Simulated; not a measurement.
# Se4Ti2, a composed functional: a self-consistent calculation at fixed positions

Program: an electronic-structure code (development build), plane waves with its own PAW datasets. The cell is a known structure type with other elements put in, at an estimated volume. It was generated, and needn't be a real material.

## Input

Lengths are in Å, energies in eV and positions fractional. Keys for the starting density, mixing and convergence are left out.

```yaml
crystal:
  lattice:
    - [0.0, 5.766016, 0.0]
    - [5.766016, 0.0, 0.0]
    - [2.883008, 2.883008, -4.810099]
  atoms:
    - { symbol: Se, position: [0.375, 0.3637, 0.75] }
    - { symbol: Se, position: [0.6363, 0.125, 0.25] }
    - { symbol: Se, position: [0.875, 0.8863, 0.75] }
    - { symbol: Se, position: [0.1137, 0.625, 0.25] }
    - { symbol: Ti, position: [0.0, 0.0, 0.0] }
    - { symbol: Ti, position: [0.75, 0.25, 0.5] }
kpoints:
  mp_grid: { grid: [2, 2, 2], shift: [0, 0, 0] }
magnetization:
  spin_polarized: false
scf:
  occupations: { method: gaussian, width: 0.0131 }
hamiltonian:
  pseudopotentials: { kind: paw }
  xc: { preset: r2scan0, exx: 0.07 }
basis:
  ecutwfc: 500
```

## Result

The hybrid ran on the mesh above. Its free energy and density were then corrected to a 4×4×4 mesh, by adding the change that an r2SCAN run showed between the two meshes.

- Free energy: -26925.5276 eV per cell, -4487.5879 eV per atom (its zero depends on the PAW datasets)
- Valence electrons: 88
- k-points at the start of the run: 4
- Spin: not polarised

Electrons near each atom are the smooth valence density's integral over a sphere (radii in Å: Se 1.40, Ti 1.40). The spheres may overlap, only waves up to 11 Å⁻¹ are summed, and the values aren't ionic charges.

| Atom | Electrons |
|---|---|
| Se 1 | 15.19 |
| Se 2 | 15.19 |
| Se 3 | 15.19 |
| Se 4 | 15.19 |
| Ti 5 | 11.17 |
| Ti 6 | 11.17 |

Long-wave Fourier components of the smooth valence density, as its integral over the cell times exp(-iG·r), in electrons:

| h k l | d, Å | Re | Im |
|---|---|---|---|
| 0 1 0 | 4.946 | 10.9 | -10.9 |
| 0 1 1 | 4.946 | 10.9 | 10.9 |
| 1 0 0 | 4.946 | 10.9 | 10.9 |
| 1 0 1 | 4.946 | 10.9 | -10.9 |
| 1 1 0 | 3.110 | 14.8 | 44.6 |
| 1 1 2 | 3.110 | 14.8 | -44.6 |
| 1 -1 1 | 3.110 | 14.8 | 44.6 |
| 1 -1 -1 | 3.110 | 14.8 | -44.6 |
| 0 2 1 | 2.883 | -28.2 | 0.00 |
| 2 0 1 | 2.883 | -28.2 | 0.00 |
| 0 1 2 | 2.803 | 5.73 | -5.73 |
| 0 1 -1 | 2.803 | 5.73 | 5.73 |
| 1 0 2 | 2.803 | 5.73 | 5.73 |
| 1 0 -1 | 2.803 | 5.73 | -5.73 |

This state isn't known to be the ground state.
